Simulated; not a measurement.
# O3PbTi, PBE0: a self-consistent calculation at fixed positions

Program: an electronic-structure code (development build), plane waves with its own PAW datasets. The cell is strained, with displaced atoms. It was generated, and needn't be a real material.

## Input

Lengths are in Å, energies in eV and positions fractional. Keys for the starting density, mixing and convergence are left out.

```yaml
crystal:
  lattice:
    - [4.14208077, 0.03167058, -0.00702827]
    - [0.03167058, 4.19408372, 0.2490662]
    - [-0.00744396, 0.26379747, 4.34396752]
  atoms:
    - { symbol: O, position: [0.50326003, 0.99042148, 0.61071971] }
    - { symbol: O, position: [0.99893867, 0.48906844, 0.61096244] }
    - { symbol: O, position: [0.49324101, 0.49843812, 0.14515811] }
    - { symbol: Pb, position: [0.99636554, 0.00197169, 0.00624241] }
    - { symbol: Ti, position: [0.50543298, 0.50082939, 0.53063714] }
kpoints:
  mp_grid: { grid: [3, 3, 3], shift: [0, 0, 0] }
magnetization:
  spin_polarized: false
scf:
  occupations: { method: fermi_dirac }
hamiltonian:
  pseudopotentials: { kind: paw }
  xc: pbe0
basis:
  ecutwfc: 420
```

## Result

The hybrid ran on the mesh above. Its free energy and density were then corrected to a 4×4×4 mesh, by adding the change that a PBE run showed between the two meshes.

- Free energy: -16111.2747 eV per cell, -3222.2549 eV per atom (its zero depends on the PAW datasets)
- Valence electrons: 44
- k-points at the start of the run: 14
- Spin: not polarised

Electrons near each atom are the smooth valence density's integral over a sphere (radii in Å: O 0.95, Pb 1.40, Ti 1.40). The spheres may overlap, only waves up to 11 Å⁻¹ are summed, and the values aren't ionic charges.

| Atom | Electrons |
|---|---|
| O 1 | 5.62 |
| O 2 | 5.65 |
| O 3 | 5.74 |
| Pb 4 | 11.68 |
| Ti 5 | 11.65 |

Long-wave Fourier components of the smooth valence density, as the integral over the cell of the density times exp(-iG·r), in electrons:

| h k l | d, Å | Re | Im |
|---|---|---|---|
| 0 0 1 | 4.321 | -3.89 | 3.92 |
| 0 1 0 | 4.171 | -4.31 | -0.15 |
| 1 0 0 | 4.142 | -4.30 | 0.44 |
| 0 1 1 | 3.198 | 12.3 | 1.92 |
| 1 0 -1 | 2.997 | 11.9 | -2.24 |
| 1 0 1 | 2.983 | 11.3 | 1.67 |
| 1 1 0 | 2.962 | 9.80 | -0.49 |
| 1 -1 0 | 2.916 | 9.67 | 0.83 |
| 0 1 -1 | 2.836 | 11.0 | -1.96 |
| 1 1 1 | 2.542 | 9.20 | -6.64 |
| 1 -1 -1 | 2.521 | 8.81 | 7.40 |
| 1 1 -1 | 2.355 | 7.35 | 7.58 |
| 1 -1 1 | 2.325 | 7.48 | -6.72 |
| 0 0 2 | 2.160 | 9.97 | -12.2 |

This state isn't known to be the ground state.
